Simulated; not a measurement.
# O4ScClBi, r2SCAN: a self-consistent calculation at fixed positions

Program: an electronic-structure code (development build), plane waves with its own PAW datasets. The cell is a crystal's, with a point defect. It was generated, and needn't be a real material.

## Input

Lengths are in Å, energies in eV and positions fractional. Keys for the starting density, mixing and convergence are left out.

```yaml
crystal:
  lattice:
    - [3.918761, 0.093251, 0.028269]
    - [0.093251, 3.882616, -0.039897]
    - [0.064945, -0.091658, 8.993964]
  atoms:
    - { symbol: O, position: [0.506873, 0.097732, 0.837787] }
    - { symbol: O, position: [0.961426, 0.591119, 0.850135] }
    - { symbol: O, position: [0.467636, 0.01619, 0.152902] }
    - { symbol: O, position: [0.010324, 0.4804, 0.170878] }
    - { symbol: Sc, position: [0.954413, 0.986104, 0.984025] }
    - { symbol: Cl, position: [0.029542, 0.973522, 0.489615] }
    - { symbol: Bi, position: [0.487991, 0.491876, 0.718682] }
kpoints:
  mp_grid: { grid: [5, 5, 2], shift: [0.0, 0.0, 0.0] }
magnetization:
  spin_polarized: false
scf:
  occupations: { method: fermi_dirac }
  lower_state_search: "off"
hamiltonian:
  pseudopotentials: { kind: paw }
  xc: r2scan
total_charge: 1
basis:
  ecutwfc: 500
```

## Result

- Free energy: -17907.7029 eV per cell, -2558.2433 eV per atom (its zero depends on the PAW datasets)
- Energy extrapolated to zero smearing: -17907.5350 eV per cell
- Valence electrons: 56
- k-points at the start of the run: 26
- Spin: not polarised

Electrons near each atom are the smooth valence density's integral over a sphere (radii in Å: O 0.95, Sc 1.40, Cl 1.28, Bi 1.40). The spheres may overlap, only waves up to 11 Å⁻¹ are summed, and the values aren't ionic charges.

| Atom | Electrons |
|---|---|
| O 1 | 5.76 |
| O 2 | 5.68 |
| O 3 | 5.16 |
| O 4 | 5.11 |
| Sc 5 | 9.39 |
| Cl 6 | 5.85 |
| Bi 7 | 12.77 |

Long-wave Fourier components of the smooth valence density, as its integral over the cell times exp(-iG·r), in electrons:

| h k l | d, Å | Re | Im |
|---|---|---|---|
| 0 0 1 | 8.992 | 13.4 | 13.6 |
| 0 0 2 | 4.496 | -5.70 | -1.05 |
| 1 0 0 | 3.915 | 1.81 | 0.65 |
| 0 1 0 | 3.879 | 2.11 | -0.33 |
| 1 0 1 | 3.610 | 2.43 | -6.12 |
| 0 1 -1 | 3.589 | 5.05 | 7.57 |
| 1 0 -1 | 3.570 | 6.01 | 12.1 |
| 0 1 1 | 3.535 | 4.44 | -8.53 |
| 0 0 3 | 2.997 | -10.1 | -4.16 |
| 1 0 2 | 2.975 | 13.2 | 6.75 |
| 0 1 -2 | 2.968 | 17.8 | -1.59 |
| 1 0 -2 | 2.931 | 18.5 | -3.37 |
| 0 1 2 | 2.907 | 15.2 | 5.92 |
| 1 1 0 | 2.824 | 0.12 | 6.46 |

This state isn't known to be the ground state.
